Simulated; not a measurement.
# BiKO6Li6, a composed functional: a self-consistent calculation at fixed positions

Program: an electronic-structure code (development build), plane waves with its own PAW datasets. The cell is strained, with displaced atoms. It was generated, and needn't be a real material.

## Input

Lengths are in Å, energies in eV and positions fractional. Keys for the starting density, mixing and convergence are left out.

```yaml
crystal:
  lattice:
    - [4.301197, 2.218255, 2.386207]
    - [-4.374529, 2.467329, 2.26424]
    - [0.179038, -4.958995, 2.598428]
  atoms:
    - { symbol: Bi, position: [0.998123, 0.012153, 0.997763] }
    - { symbol: K, position: [0.489963, 0.504917, 0.5036] }
    - { symbol: O, position: [0.280618, 0.898618, 0.281268] }
    - { symbol: O, position: [0.272303, 0.286565, 0.895898] }
    - { symbol: O, position: [0.909984, 0.283393, 0.287095] }
    - { symbol: O, position: [0.726421, 0.109237, 0.724174] }
    - { symbol: O, position: [0.114945, 0.740081, 0.745838] }
    - { symbol: O, position: [0.712054, 0.726485, 0.098797] }
    - { symbol: Li, position: [0.650397, 0.34323, 0.014507] }
    - { symbol: Li, position: [0.003509, 0.660183, 0.348794] }
    - { symbol: Li, position: [0.343472, 0.008068, 0.658346] }
    - { symbol: Li, position: [0.355113, 0.667765, 0.01708] }
    - { symbol: Li, position: [0.011876, 0.348795, 0.649583] }
    - { symbol: Li, position: [0.645209, 0.014111, 0.332696] }
kpoints:
  mp_grid: { grid: [4, 4, 4], shift: [0.5, 0.0, 0.0] }
magnetization:
  spin_polarized: false
scf:
  occupations: { method: fermi_dirac }
  lower_state_search: "off"
hamiltonian:
  pseudopotentials: { kind: paw }
  xc: { exchange: slater, correlation: lda }
basis:
  ecutwfc: 420
```

## Result

- Free energy: -18132.6674 eV per cell, -1295.1905 eV per atom (its zero depends on the PAW datasets)
- Energy extrapolated to zero smearing: -18132.6673 eV per cell
- Valence electrons: 78
- k-points at the start of the run: 32
- Spin: not polarised

Electrons near each atom are the smooth valence density's integral over a sphere (radii in Å: Bi 1.40, K 1.40, O 0.95, Li 1.40). The spheres may overlap, only waves up to 11 Å⁻¹ are summed, and the values aren't ionic charges.

| Atom | Electrons |
|---|---|
| Bi 1 | 13.07 |
| K 2 | 7.85 |
| O 3 | 5.63 |
| O 4 | 5.68 |
| O 5 | 5.66 |
| O 6 | 5.61 |
| O 7 | 5.65 |
| O 8 | 5.65 |
| Li 9 | 3.60 |
| Li 10 | 3.70 |
| Li 11 | 4.02 |
| Li 12 | 4.10 |
| Li 13 | 3.83 |
| Li 14 | 4.10 |

Long-wave Fourier components of the smooth valence density, as the integral over the cell of the density times exp(-iG·r), in electrons:

| h k l | d, Å | Re | Im |
|---|---|---|---|
| 0 0 1 | 5.330 | 9.57 | 0.10 |
| 0 1 0 | 5.098 | 9.26 | -0.79 |
| 1 0 0 | 5.086 | 8.45 | -1.37 |
| 0 1 -1 | 4.339 | 5.41 | 0.01 |
| 1 -1 0 | 4.331 | 5.19 | 2.26 |
| 1 0 -1 | 4.134 | 4.88 | -0.05 |
| 1 -1 1 | 3.465 | 14.8 | 1.27 |
| 1 0 1 | 3.348 | 13.2 | 0.84 |
| 1 -1 -1 | 3.267 | 13.5 | -0.25 |
| 0 1 1 | 3.257 | 13.0 | 0.80 |
| 1 1 -1 | 3.158 | 13.9 | -1.08 |
| 1 1 0 | 3.147 | 13.0 | -1.33 |
| 0 1 -2 | 2.691 | -11.6 | -0.57 |
| 0 0 2 | 2.665 | -1.23 | 1.23 |

This state isn't known to be the ground state.
